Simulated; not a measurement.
# RbZn4Ge3, a composed functional: a self-consistent calculation at fixed positions

Program: an electronic-structure code (development build), plane waves with its own PAW datasets. The cell is a known structure type with other elements put in, then strained and with its atoms displaced. It was generated, and needn't be a real material.

## Input

Lengths are in Å, energies in eV and positions fractional. Keys for the starting density, mixing and convergence are left out.

```yaml
crystal:
  lattice:
    - [2.177154, 3.779751, 0.009218]
    - [-2.16757, 3.774218, 0.002258]
    - [0.01509, -2.500583, 11.389486]
  atoms:
    - { symbol: Rb, position: [0.515015, 0.490067, 0.507278] }
    - { symbol: Zn, position: [0.055656, 0.098457, 0.269346] }
    - { symbol: Zn, position: [0.873149, 0.942212, 0.726774] }
    - { symbol: Zn, position: [0.319391, 0.286676, 0.893846] }
    - { symbol: Zn, position: [0.69996, 0.714032, 0.101043] }
    - { symbol: Ge, position: [0.218041, 0.23193, 0.683804] }
    - { symbol: Ge, position: [0.764999, 0.779233, 0.322952] }
    - { symbol: Ge, position: [0.994277, 0.010419, 0.007795] }
kpoints:
  mp_grid: { grid: [5, 5, 2], shift: [0.0, 0.0, 0.0] }
magnetization:
  spin_polarized: false
scf:
  occupations: { method: fermi_dirac }
  lower_state_search: "off"
hamiltonian:
  pseudopotentials: { kind: paw }
  xc: { exchange: b88, correlation: lyp }
basis:
  ecutwfc: 420
```

## Result

- Free energy: -29508.4219 eV per cell, -3688.5527 eV per atom (its zero depends on the PAW datasets)
- Energy extrapolated to zero smearing: -29508.3718 eV per cell
- Valence electrons: 99
- k-points at the start of the run: 26
- Spin: not polarised

Electrons near each atom are the smooth valence density's integral over a sphere (radii in Å: Rb 1.40, Zn 1.40, Ge 1.40). The spheres may overlap, only waves up to 11 Å⁻¹ are summed, and the values aren't ionic charges.

| Atom | Electrons |
|---|---|
| Rb 1 | 7.55 |
| Zn 2 | 11.23 |
| Zn 3 | 11.25 |
| Zn 4 | 11.13 |
| Zn 5 | 11.14 |
| Ge 6 | 13.08 |
| Ge 7 | 12.98 |
| Ge 8 | 12.76 |

Long-wave Fourier components of the smooth valence density, as its integral over the cell times exp(-iG·r), in electrons:

| h k l | d, Å | Re | Im |
|---|---|---|---|
| 0 0 1 | 11.393 | 9.07 | 0.22 |
| 0 0 2 | 5.697 | -11.7 | -1.50 |
| 0 0 3 | 3.798 | 26.9 | -2.29 |
| 1 1 -1 | 3.753 | 17.7 | 2.00 |
| 1 0 0 | 3.749 | 17.2 | 4.96 |
| 0 1 0 | 3.739 | 20.8 | -3.27 |
| 1 1 0 | 3.690 | -11.0 | 0.96 |
| 1 0 -1 | 3.679 | -12.8 | 2.02 |
| 0 1 -1 | 3.675 | -12.7 | 0.04 |
| 1 0 1 | 3.455 | 26.2 | -3.22 |
| 1 1 -2 | 3.451 | 26.0 | 0.58 |
| 0 1 1 | 3.442 | 29.5 | -0.74 |
| 1 1 1 | 3.310 | -14.9 | -1.45 |
| 0 1 -2 | 3.298 | -15.6 | 2.96 |

This state isn't known to be the ground state.
